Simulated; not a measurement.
# GeHf2, a composed functional: a self-consistent calculation at fixed positions

Program: an electronic-structure code (development build), plane waves with its own PAW datasets. The cell is a known structure type with other elements put in, then strained and with its atoms displaced. It was generated, and needn't be a real material.

## Input

Lengths are in Å, energies in eV and positions fractional. Keys for the starting density, mixing and convergence are left out.

```yaml
crystal:
  lattice:
    - [-0.002394, 3.30387, 3.410942]
    - [3.470078, -0.107894, 3.516442]
    - [3.451145, 3.390436, -0.08896]
  atoms:
    - { symbol: Ge, position: [0.073664, 0.06617, 0.948068] }
    - { symbol: Hf, position: [0.20238, 0.257007, 0.208432] }
    - { symbol: Hf, position: [0.711266, 0.699576, 0.761554] }
kpoints:
  mp_grid: { grid: [5, 5, 5], shift: [0.5, 0.0, 0.5] }
magnetization:
  spin_polarized: false
scf:
  occupations: { method: fermi_dirac }
  lower_state_search: "off"
hamiltonian:
  pseudopotentials: { kind: paw }
  xc: { exchange: { b88: 0.31, rpw86: 0.69 }, correlation: pbe }
basis:
  ecutwfc: 420
```

## Result

- Free energy: -35880.6613 eV per cell, -11960.2204 eV per atom (its zero depends on the PAW datasets)
- Energy extrapolated to zero smearing: -35880.6084 eV per cell
- Valence electrons: 66
- k-points at the start of the run: 63
- Spin: not polarised

Electrons near each atom are the smooth valence density's integral over a sphere (radii in Å: Ge 1.40, Hf 1.40). The spheres may overlap, only waves up to 11 Å⁻¹ are summed, and the values aren't ionic charges.

| Atom | Electrons |
|---|---|
| Ge 1 | 13.36 |
| Hf 2 | 23.92 |
| Hf 3 | 23.84 |

Long-wave Fourier components of the smooth valence density, as its integral over the cell times exp(-iG·r), in electrons:

| h k l | d, Å | Re | Im |
|---|---|---|---|
| 0 1 0 | 4.080 | 2.95 | -5.58 |
| 0 0 1 | 4.050 | 17.5 | 4.24 |
| 1 0 0 | 3.917 | 11.0 | -4.70 |
| 1 1 1 | 3.913 | 8.81 | -6.12 |
| 1 1 0 | 3.504 | -27.7 | -23.2 |
| 0 1 1 | 3.462 | -26.2 | -9.62 |
| 1 0 1 | 3.397 | -23.8 | -14.6 |
| 0 1 -1 | 2.511 | 34.9 | -4.66 |
| 1 2 1 | 2.468 | 28.5 | 10.5 |
| 1 0 -1 | 2.457 | 35.1 | -0.85 |
| 1 -1 0 | 2.432 | 37.0 | 3.51 |
| 1 1 2 | 2.417 | 32.1 | 14.3 |
| 2 1 1 | 2.373 | 25.0 | 13.1 |
| 1 2 0 | 2.142 | 9.32 | -3.04 |

This state isn't known to be the ground state.
